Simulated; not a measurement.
# Ni4B4, revPBE: a self-consistent calculation at fixed positions

Program: an electronic-structure code (development build), plane waves with its own PAW datasets. The cell is a known structure type with other elements put in, at an estimated volume. It was generated, and needn't be a real material.

## Input

Lengths are in Å, energies in eV and positions fractional. Keys for the starting density, mixing and convergence are left out.

```yaml
crystal:
  lattice:
    - [3.959421, 0.0, 0.0]
    - [0.0, 3.959421, 0.0]
    - [0.0, 0.0, 3.959421]
  atoms:
    - { symbol: Ni, position: [0.147, 0.147, 0.147] }
    - { symbol: Ni, position: [0.353, 0.853, 0.647] }
    - { symbol: Ni, position: [0.647, 0.353, 0.853] }
    - { symbol: Ni, position: [0.853, 0.647, 0.353] }
    - { symbol: B, position: [0.8601, 0.8601, 0.8601] }
    - { symbol: B, position: [0.6399, 0.1399, 0.3601] }
    - { symbol: B, position: [0.3601, 0.6399, 0.1399] }
    - { symbol: B, position: [0.1399, 0.3601, 0.6399] }
kpoints:
  mp_grid: { grid: [5, 5, 5], shift: [0.5, 0.5, 0.5] }
magnetization:
  spin_polarized: false
scf:
  occupations: { method: fermi_dirac }
  lower_state_search: "off"
hamiltonian:
  pseudopotentials: { kind: paw }
  xc: revpbe
basis:
  ecutwfc: 420
```

## Result

- Free energy: -23999.7292 eV per cell, -2999.9661 eV per atom (its zero depends on the PAW datasets)
- Energy extrapolated to zero smearing: -23999.6920 eV per cell
- Valence electrons: 84
- k-points at the start of the run: 11
- Spin: not polarised

Electrons near each atom are the smooth valence density's integral over a sphere (radii in Å: Ni 1.38, B 1.15). The spheres may overlap, only waves up to 11 Å⁻¹ are summed, and the values aren't ionic charges.

| Atom | Electrons |
|---|---|
| Ni 1 | 18.76 |
| Ni 2 | 18.76 |
| Ni 3 | 18.76 |
| Ni 4 | 18.76 |
| B 5 | 2.96 |
| B 6 | 2.96 |
| B 7 | 2.96 |
| B 8 | 2.96 |

Long-wave Fourier components of the smooth valence density, as the integral over the cell of the density times exp(-iG·r), in electrons:

| h k l | d, Å | Re | Im |
|---|---|---|---|
| 0 1 1 | 2.800 | 0.00 | -23.0 |
| 0 1 -1 | 2.800 | 0.00 | -23.0 |
| 1 0 1 | 2.800 | 0.00 | -23.0 |
| 1 0 -1 | 2.800 | 0.00 | 23.0 |
| 1 1 0 | 2.800 | 0.00 | -23.0 |
| 1 -1 0 | 2.800 | 0.00 | -23.0 |
| 1 1 1 | 2.286 | 11.0 | 22.2 |
| 1 1 -1 | 2.286 | 11.0 | -22.2 |
| 1 -1 1 | 2.286 | 11.0 | -22.2 |
| 1 -1 -1 | 2.286 | 11.0 | 22.2 |
| 0 0 2 | 1.980 | -11.6 | 0.00 |
| 0 2 0 | 1.980 | -11.6 | 0.00 |
| 2 0 0 | 1.980 | -11.6 | 0.00 |
| 0 1 2 | 1.771 | 0.00 | -21.0 |

This state isn't known to be the ground state. Spin polarisation was switched off, and a magnetic state may lie much lower.
